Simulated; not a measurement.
# Si2Se4S, r2SCAN: a self-consistent calculation at fixed positions

Program: an electronic-structure code (development build), plane waves with its own PAW datasets. The cell is a crystal's, with a point defect. It was generated, and needn't be a real material.

## Input

Lengths are in Å, energies in eV and positions fractional. Keys for the starting density, mixing and convergence are left out.

```yaml
crystal:
  lattice:
    - [0.076561, 0.081286, 6.338923]
    - [5.205849, -3.212253, 3.191057]
    - [5.081201, 3.134735, -3.064537]
  atoms:
    - { symbol: Si, position: [0.240684, 0.986853, 0.963181] }
    - { symbol: Si, position: [0.763347, 0.00407, 0.05689] }
    - { symbol: Se, position: [0.239127, 0.897686, 0.349422] }
    - { symbol: Se, position: [0.737041, 0.143693, 0.650325] }
    - { symbol: Se, position: [0.26002, 0.357629, 0.89956] }
    - { symbol: Se, position: [0.744713, 0.68867, 0.049277] }
    - { symbol: S, position: [0.725326, 0.727233, 0.414478] }
kpoints:
  mp_grid: { grid: [4, 4, 4], shift: [0.0, 0.0, 0.5] }
magnetization:
  spin_polarized: false
scf:
  occupations: { method: cold, width: 0.0767 }
  lower_state_search: "off"
hamiltonian:
  pseudopotentials: { kind: paw }
  xc: r2scan
total_charge: -1
basis:
  ecutwfc: 500
```

## Result

- Free energy: -24090.0279 eV per cell, -3441.4326 eV per atom (its zero depends on the PAW datasets)
- Energy extrapolated to zero smearing: -24090.0271 eV per cell
- Valence electrons: 79
- k-points at the start of the run: 32
- Spin: not polarised

Electrons near each atom are the smooth valence density's integral over a sphere (radii in Å: Si 1.40, Se 1.40, S 1.32). The spheres may overlap, only waves up to 11 Å⁻¹ are summed, and the values aren't ionic charges.

| Atom | Electrons |
|---|---|
| Si 1 | 3.10 |
| Si 2 | 3.35 |
| Se 3 | 15.02 |
| Se 4 | 14.94 |
| Se 5 | 14.93 |
| Se 6 | 15.08 |
| S 7 | 5.21 |

Long-wave Fourier components of the smooth valence density, as its integral over the cell times exp(-iG·r), in electrons:

| h k l | d, Å | Re | Im |
|---|---|---|---|
| 0 1 0 | 5.488 | 10.4 | 4.09 |
| 1 1 0 | 5.455 | -7.52 | 1.45 |
| 0 0 1 | 5.412 | 9.01 | 1.28 |
| 1 0 -1 | 5.336 | 6.26 | -0.35 |
| 0 1 1 | 5.142 | 9.90 | -4.36 |
| 1 0 0 | 4.572 | -1.76 | 4.19 |
| 1 1 -1 | 4.454 | -4.46 | 2.86 |
| 1 1 1 | 3.428 | -43.5 | 3.61 |
| 1 2 0 | 3.414 | 44.8 | -13.3 |
| 1 -1 -1 | 3.405 | 42.7 | 5.57 |
| 1 0 -2 | 3.321 | -38.7 | 6.49 |
| 0 1 -1 | 3.213 | -39.1 | 6.20 |
| 2 1 -1 | 3.168 | 39.2 | -3.52 |
| 1 2 1 | 3.047 | -1.34 | 1.93 |

This state isn't known to be the ground state.
